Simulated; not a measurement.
# Sn4H2Ba2Li2Pt4, a composed functional: a self-consistent calculation at fixed positions

Program: an electronic-structure code (development build), plane waves with its own PAW datasets. The cell is a stack of two films. It was generated, and needn't be a real material.

## Input

Lengths are in Å, energies in eV and positions fractional. Keys for the starting density, mixing and convergence are left out.

```yaml
crystal:
  lattice:
    - [4.987894, -0.103618, -0.040788]
    - [2.583682, -4.528184, -0.092079]
    - [-0.127981, 0.259725, 16.315601]
  atoms:
    - { symbol: Sn, position: [0.01811, 0.279046, 0.116177] }
    - { symbol: Sn, position: [0.021644, 0.278457, 0.420295] }
    - { symbol: H, position: [0.008889, 0.280349, 0.209801] }
    - { symbol: H, position: [0.021968, 0.271842, 0.517086] }
    - { symbol: Sn, position: [0.357391, 0.606383, 0.070105] }
    - { symbol: Sn, position: [0.354564, 0.60505, 0.380162] }
    - { symbol: Ba, position: [0.693436, 0.953452, 0.239368] }
    - { symbol: Ba, position: [0.690183, 0.948267, 0.545318] }
    - { symbol: Li, position: [0.970376, 0.019682, 0.83143] }
    - { symbol: Li, position: [0.316272, 0.348454, 0.910725] }
    - { symbol: Pt, position: [0.470171, 0.527589, 0.713502] }
    - { symbol: Pt, position: [0.469224, 0.027695, 0.711296] }
    - { symbol: Pt, position: [0.639105, 0.694209, 0.871554] }
    - { symbol: Pt, position: [0.981192, 0.522349, 0.712856] }
kpoints:
  mp_grid: { grid: [4, 4, 2], shift: [0.0, 0.0, 0.0] }
magnetization:
  spin_polarized: false
scf:
  occupations: { method: fermi_dirac }
  lower_state_search: "off"
hamiltonian:
  pseudopotentials: { kind: paw }
  xc: { exchange: r2scan, correlation: pbesol }
basis:
  ecutwfc: 500
```

## Result

- Free energy: -86785.6116 eV per cell, -6198.9723 eV per atom (its zero depends on the PAW datasets)
- Energy extrapolated to zero smearing: -86785.4940 eV per cell
- Valence electrons: 156
- k-points at the start of the run: 20
- Spin: not polarised

Electrons near each atom are the smooth valence density's integral over a sphere (radii in Å: Sn 1.40, H 0.66, Ba 1.40, Li 1.40, Pt 1.40). The spheres may overlap, only waves up to 11 Å⁻¹ are summed, and the values aren't ionic charges.

| Atom | Electrons |
|---|---|
| Sn 1 | 12.49 |
| Sn 2 | 12.45 |
| H 3 | 0.79 |
| H 4 | 0.75 |
| Sn 5 | 12.13 |
| Sn 6 | 12.24 |
| Ba 7 | 7.33 |
| Ba 8 | 7.38 |
| Li 9 | 2.39 |
| Li 10 | 2.38 |
| Pt 11 | 17.09 |
| Pt 12 | 17.16 |
| Pt 13 | 16.76 |
| Pt 14 | 17.17 |

Long-wave Fourier components of the smooth valence density, as its integral over the cell times exp(-iG·r), in electrons:

| h k l | d, Å | Re | Im |
|---|---|---|---|
| 0 0 1 | 16.308 | -4.89 | 29.9 |
| 0 0 2 | 8.154 | -29.6 | -6.56 |
| 0 0 3 | 5.436 | 11.3 | -50.9 |
| 0 1 0 | 4.472 | -28.1 | 7.44 |
| 1 1 0 | 4.431 | -13.4 | -17.8 |
| 0 1 -1 | 4.348 | 8.35 | 16.7 |
| 1 1 -1 | 4.307 | 3.19 | 14.0 |
| 1 0 0 | 4.281 | -15.8 | -3.47 |
| 0 1 1 | 4.279 | -20.6 | 0.72 |
| 1 1 1 | 4.245 | 5.62 | -30.8 |
| 1 0 1 | 4.143 | -14.4 | -20.5 |
| 1 0 -1 | 4.138 | 6.42 | 23.4 |
| 0 0 4 | 4.077 | -9.81 | 26.8 |
| 0 1 -2 | 3.974 | 15.7 | -1.89 |

This state isn't known to be the ground state.
